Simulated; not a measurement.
# N2CLi2Ni2I4, r2SCAN: a self-consistent calculation at fixed positions

Program: an electronic-structure code (development build), plane waves with its own PAW datasets. The cell is a stack of two films. It was generated, and needn't be a real material.

## Input

Lengths are in Å, energies in eV and positions fractional. Keys for the starting density, mixing and convergence are left out.

```yaml
crystal:
  lattice:
    - [4.490272, 0.002842, 0.003108]
    - [-1.649176, 3.410773, 0.001584]
    - [0.01102, 0.012715, 15.925968]
  atoms:
    - { symbol: "N", position: [0.228062, 0.262775, 0.155686], spin: 0.0 }
    - { symbol: "N", position: [0.713456, 0.500774, 0.087206], spin: 0.0 }
    - { symbol: C, position: [0.472181, 0.392955, 0.11988], spin: 0.0 }
    - { symbol: Li, position: [0.047366, 0.673193, 0.182306], spin: 0.0 }
    - { symbol: Li, position: [0.896858, 0.093289, 0.060658], spin: 0.0 }
    - { symbol: Ni, position: [0.656756, 0.305549, 0.324113], spin: 2.0 }
    - { symbol: Ni, position: [0.322859, 0.635101, 0.682359], spin: -2.0 }
    - { symbol: I, position: [0.654193, 0.3076, 0.592128], spin: 0.0 }
    - { symbol: I, position: [0.323629, 0.637689, 0.950904], spin: 0.0 }
    - { symbol: I, position: [0.321991, 0.629817, 0.41388], spin: 0.0 }
    - { symbol: I, position: [0.992533, 0.978896, 0.772137], spin: 0.0 }
kpoints:
  mp_grid: { grid: [5, 5, 2], shift: [0.0, 0.0, 0.0] }
magnetization:
  spin_polarized: true
scf:
  occupations: { method: fermi_dirac, width: 0.024 }
hamiltonian:
  pseudopotentials: { kind: paw }
  xc: r2scan
basis:
  ecutwfc: 500
```

## Result

- Free energy: -43234.0477 eV per cell, -3930.3680 eV per atom (its zero depends on the PAW datasets)
- Energy extrapolated to zero smearing: -43234.0435 eV per cell
- Valence electrons: 124
- k-points at the start of the run: 26
- Spin: collinear
- Total spin moment of the cell: about -0.4 μB

Electrons near each atom are the smooth valence density's integral over a sphere (radii in Å: N 1.02, C 1.06, Li 1.40, Ni 1.38, I 1.40). The spheres may overlap, only waves up to 11 Å⁻¹ are summed, and the values aren't ionic charges. The spin moments are the program's own, from other spheres that don't overlap.

| Atom | Electrons | Spin moment, μB |
|---|---|---|
| N 1 | 5.57 | 0.03 |
| N 2 | 5.65 | 0.05 |
| C 3 | 6.11 | 0.00 |
| Li 4 | 3.06 | 0.00 |
| Li 5 | 3.17 | 0.00 |
| Ni 6 | 16.95 | 1.06 |
| Ni 7 | 17.07 | -1.38 |
| I 8 | 15.13 | -0.14 |
| I 9 | 15.03 | 0.06 |
| I 10 | 15.07 | 0.06 |
| I 11 | 15.08 | -0.16 |

Long-wave Fourier components of the smooth valence density, as its integral over the cell times exp(-iG·r), in electrons:

| h k l | d, Å | Re | Im |
|---|---|---|---|
| 0 0 1 | 15.926 | -11.5 | 9.30 |
| 0 0 2 | 7.963 | -9.27 | -2.53 |
| 0 0 3 | 5.309 | 29.2 | -13.2 |
| 1 0 0 | 4.044 | -20.0 | -12.4 |
| 0 0 4 | 3.982 | -15.5 | 5.97 |
| 1 0 1 | 3.921 | 26.6 | 2.37 |
| 1 0 -1 | 3.918 | 0.26 | -17.8 |
| 1 0 2 | 3.608 | -8.19 | -3.87 |
| 1 0 -2 | 3.603 | -16.3 | -4.15 |
| 1 -1 0 | 3.450 | -11.5 | 8.69 |
| 0 1 0 | 3.412 | -27.5 | 0.18 |
| 1 -1 1 | 3.371 | -0.18 | 12.5 |
| 1 -1 -1 | 3.371 | 33.1 | -1.03 |
| 0 1 1 | 3.337 | -12.0 | 18.1 |

This state isn't known to be the ground state.
